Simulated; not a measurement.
# SiV4Se8, PBEsol: a self-consistent calculation at fixed positions

Program: an electronic-structure code (development build), plane waves with its own PAW datasets. The cell is a known structure type with other elements put in, at an estimated volume. It was generated, and needn't be a real material.

## Input

Lengths are in Å, energies in eV and positions fractional. Keys for the starting density, mixing and convergence are left out.

```yaml
crystal:
  lattice:
    - [0.0, 5.036463, 5.036463]
    - [5.036463, 0.0, 5.036463]
    - [5.036463, 5.036463, 0.0]
  atoms:
    - { symbol: Si, position: [0.0, 0.0, 0.0] }
    - { symbol: V, position: [0.6034, 0.6034, 0.6034] }
    - { symbol: V, position: [0.1898, 0.6034, 0.6034] }
    - { symbol: V, position: [0.6034, 0.6034, 0.1898] }
    - { symbol: V, position: [0.6034, 0.1898, 0.6034] }
    - { symbol: Se, position: [0.3678, 0.3678, 0.3678] }
    - { symbol: Se, position: [0.8966, 0.3678, 0.3678] }
    - { symbol: Se, position: [0.3678, 0.3678, 0.8966] }
    - { symbol: Se, position: [0.3678, 0.8966, 0.3678] }
    - { symbol: Se, position: [0.8637, 0.8637, 0.8637] }
    - { symbol: Se, position: [0.4089, 0.8637, 0.8637] }
    - { symbol: Se, position: [0.8637, 0.8637, 0.4089] }
    - { symbol: Se, position: [0.8637, 0.4089, 0.8637] }
kpoints:
  mp_grid: { grid: [3, 3, 3], shift: [0.0, 0.0, 0.0] }
magnetization:
  spin_polarized: false
scf:
  occupations: { method: fermi_dirac, width: 0.1352 }
  lower_state_search: "off"
hamiltonian:
  pseudopotentials: { kind: paw }
  xc: pbesol
basis:
  ecutwfc: 420
```

## Result

- Free energy: -55565.4707 eV per cell, -4274.2670 eV per atom (its zero depends on the PAW datasets)
- Energy extrapolated to zero smearing: -55565.1655 eV per cell
- Valence electrons: 184
- k-points at the start of the run: 4
- Spin: not polarised

Electrons near each atom are the smooth valence density's integral over a sphere (radii in Å: Si 1.40, V 1.40, Se 1.40). The spheres may overlap, only waves up to 11 Å⁻¹ are summed, and the values aren't ionic charges.

| Atom | Electrons |
|---|---|
| Si 1 | 3.34 |
| V 2 | 12.38 |
| V 3 | 12.38 |
| V 4 | 12.38 |
| V 5 | 12.38 |
| Se 6 | 15.19 |
| Se 7 | 15.19 |
| Se 8 | 15.19 |
| Se 9 | 15.19 |
| Se 10 | 15.10 |
| Se 11 | 15.10 |
| Se 12 | 15.10 |
| Se 13 | 15.10 |

Long-wave Fourier components of the smooth valence density, as its integral over the cell times exp(-iG·r), in electrons:

| h k l | d, Å | Re | Im |
|---|---|---|---|
| 0 0 1 | 5.816 | -21.7 | 11.5 |
| 0 1 0 | 5.816 | -21.7 | 11.5 |
| 1 0 0 | 5.816 | -21.7 | 11.5 |
| 1 1 1 | 5.816 | -21.7 | -11.5 |
| 0 1 1 | 5.037 | 1.42 | 0.00 |
| 1 0 1 | 5.037 | 1.42 | 0.00 |
| 1 1 0 | 5.037 | 1.42 | 0.00 |
| 0 1 -1 | 3.561 | 5.39 | 0.00 |
| 1 0 -1 | 3.561 | 5.39 | 0.00 |
| 1 1 2 | 3.561 | 5.39 | 0.00 |
| 1 2 1 | 3.561 | 5.39 | 0.00 |
| 1 -1 0 | 3.561 | 5.39 | 0.00 |
| 2 1 1 | 3.561 | 5.39 | 0.00 |
| 0 1 2 | 3.037 | 8.90 | 10.5 |

This state isn't known to be the ground state.
